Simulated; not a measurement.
# N4CYb, PBE: a self-consistent calculation at fixed positions

Program: an electronic-structure code (development build), plane waves with its own PAW datasets. The cell is a known structure type with other elements put in, then strained and with its atoms displaced. It was generated, and needn't be a real material.

## Input

Lengths are in Å, energies in eV and positions fractional. Keys for the starting density, mixing and convergence are left out.

```yaml
crystal:
  lattice:
    - [0.004977, 2.968141, 3.037695]
    - [3.085455, -0.040012, 3.082684]
    - [3.008238, 2.935913, 0.037205]
  atoms:
    - { symbol: "N", position: [0.320074, 0.429414, 0.44506] }
    - { symbol: "N", position: [0.903885, 0.32083, 0.400472] }
    - { symbol: "N", position: [0.458105, 0.444514, 0.830982] }
    - { symbol: "N", position: [0.473869, 0.906074, 0.341427] }
    - { symbol: C, position: [0.955693, 0.051392, 0.936123] }
    - { symbol: Yb, position: [0.747096, 0.734224, 0.772714] }
kpoints:
  mp_grid: { grid: [5, 5, 5], shift: [0.5, 0.0, 0.5] }
magnetization:
  spin_polarized: false
scf:
  occupations: { method: fermi_dirac }
  lower_state_search: "off"
hamiltonian:
  pseudopotentials: { kind: paw }
  xc: pbe
basis:
  ecutwfc: 420
```

## Result

- Free energy: -15567.4478 eV per cell, -2594.5746 eV per atom (its zero depends on the PAW datasets)
- Energy extrapolated to zero smearing: -15567.3814 eV per cell
- Valence electrons: 48
- k-points at the start of the run: 63
- Spin: not polarised

Electrons near each atom are the smooth valence density's integral over a sphere (radii in Å: N 1.02, C 1.06, Yb 1.40). The spheres may overlap, only waves up to 11 Å⁻¹ are summed, and the values aren't ionic charges.

| Atom | Electrons |
|---|---|
| N 1 | 4.46 |
| N 2 | 4.46 |
| N 3 | 4.60 |
| N 4 | 4.49 |
| C 5 | 3.29 |
| Yb 6 | 22.58 |

Long-wave Fourier components of the smooth valence density, as its integral over the cell times exp(-iG·r), in electrons:

| h k l | d, Å | Re | Im |
|---|---|---|---|
| 0 1 0 | 3.548 | -4.60 | 13.0 |
| 1 1 1 | 3.485 | -0.36 | -10.7 |
| 1 0 0 | 3.479 | -3.48 | 15.7 |
| 0 0 1 | 3.430 | -1.60 | 15.2 |
| 0 1 1 | 3.043 | -13.1 | -0.09 |
| 1 1 0 | 3.041 | -13.4 | -2.37 |
| 1 0 1 | 2.971 | -14.7 | 3.38 |
| 1 2 1 | 2.180 | 13.8 | 2.99 |
| 1 -1 0 | 2.152 | 13.7 | 2.96 |
| 0 1 -1 | 2.127 | 13.5 | 5.72 |
| 2 1 1 | 2.123 | 10.6 | -2.81 |
| 1 0 -1 | 2.123 | 12.9 | 3.34 |
| 1 1 2 | 2.101 | 13.7 | 0.24 |
| 0 2 1 | 1.857 | 3.18 | -12.7 |

This state isn't known to be the ground state.
